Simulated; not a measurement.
# Co7In6Zn2, a composed functional: a self-consistent calculation at fixed positions

Program: an electronic-structure code (development build), plane waves with its own PAW datasets. The system is an isolated atom, molecule or cluster in a periodic box.

## Input

Lengths are in Å, energies in eV and positions fractional. Keys for the starting density, mixing and convergence are left out.

```yaml
crystal:
  lattice:
    - [18.509995, 0.0, 0.0]
    - [0.0, 18.509995, 0.0]
    - [0.0, 0.0, 18.509995]
  atoms:
    - { symbol: Co, position: [0.430371457, 0.379399778, 0.5] }
    - { symbol: Co, position: [0.360742915, 0.5, 0.5] }
    - { symbol: In, position: [0.430357532, 0.459791886, 0.393492983] }
    - { symbol: In, position: [0.430357532, 0.459791886, 0.606175233] }
    - { symbol: Co, position: [0.5, 0.5, 0.286985966] }
    - { symbol: Co, position: [0.5, 0.5, 0.5] }
    - { symbol: Co, position: [0.639257085, 0.5, 0.5] }
    - { symbol: In, position: [0.569628543, 0.379399778, 0.462185096] }
    - { symbol: In, position: [0.569614617, 0.540208114, 0.393492983] }
    - { symbol: In, position: [0.569614617, 0.540208114, 0.606175233] }
    - { symbol: Co, position: [0.5, 0.5, 0.712350466] }
    - { symbol: Zn, position: [0.569628543, 0.379399778, 0.606175233] }
    - { symbol: Co, position: [0.569628543, 0.620600222, 0.5] }
    - { symbol: In, position: [0.430371457, 0.620600222, 0.462185096] }
    - { symbol: Zn, position: [0.430371457, 0.620600222, 0.606175233] }
kpoints:
  mp_grid: { grid: [1, 1, 1], shift: [0.0, 0.0, 0.0] }
magnetization:
  spin_polarized: false
scf:
  occupations: { method: gaussian, width: 0.0768 }
  lower_state_search: "off"
hamiltonian:
  pseudopotentials: { kind: paw }
  xc:
    exchange: { pbe: { weight: 1.0, kappa: 0.742, mu: 0.133 } }
    correlation: pbe
total_charge: -1
basis:
  ecutwfc: 420
```

## Result

- Free energy: -75321.7725 eV per cell, -5021.4515 eV per atom (its zero depends on the PAW datasets)
- Energy extrapolated to zero smearing: -75321.7033 eV per cell
- Valence electrons: 222
- k-points at the start of the run: 1
- Spin: not polarised

Electrons near each atom are the smooth valence density's integral over a sphere (radii in Å: Co 1.39, In 1.40, Zn 1.40). The spheres may overlap, only waves up to 11 Å⁻¹ are summed, and the values aren't ionic charges.

| Atom | Electrons |
|---|---|
| Co 1 | 16.50 |
| Co 2 | 16.50 |
| In 3 | 11.73 |
| In 4 | 11.75 |
| Co 5 | 16.26 |
| Co 6 | 17.12 |
| Co 7 | 16.50 |
| In 8 | 11.50 |
| In 9 | 11.73 |
| In 10 | 11.75 |
| Co 11 | 16.27 |
| Zn 12 | 10.97 |
| Co 13 | 16.50 |
| In 14 | 11.50 |
| Zn 15 | 10.97 |

Long-wave Fourier components of the smooth valence density, as its integral over the cell times exp(-iG·r), in electrons:

| h k l | d, Å | Re | Im |
|---|---|---|---|
| 0 0 1 | 18.510 | -176 | 8.65 |
| 0 1 0 | 18.510 | -195 | 0.00 |
| 1 0 0 | 18.510 | -194 | 0.00 |
| 0 1 1 | 13.088 | 152 | -6.21 |
| 0 1 -1 | 13.088 | 152 | 6.21 |
| 1 0 1 | 13.088 | 151 | -7.76 |
| 1 0 -1 | 13.088 | 151 | 7.77 |
| 1 1 0 | 13.088 | 169 | 0.00 |
| 1 -1 0 | 13.088 | 171 | 0.00 |
| 1 1 1 | 10.687 | -128 | 8.08 |
| 1 1 -1 | 10.687 | -128 | -8.08 |
| 1 -1 1 | 10.687 | -131 | 3.08 |
| 1 -1 -1 | 10.687 | -131 | -3.08 |
| 0 0 2 | 9.255 | 90.8 | -11.2 |

This state isn't known to be the ground state.
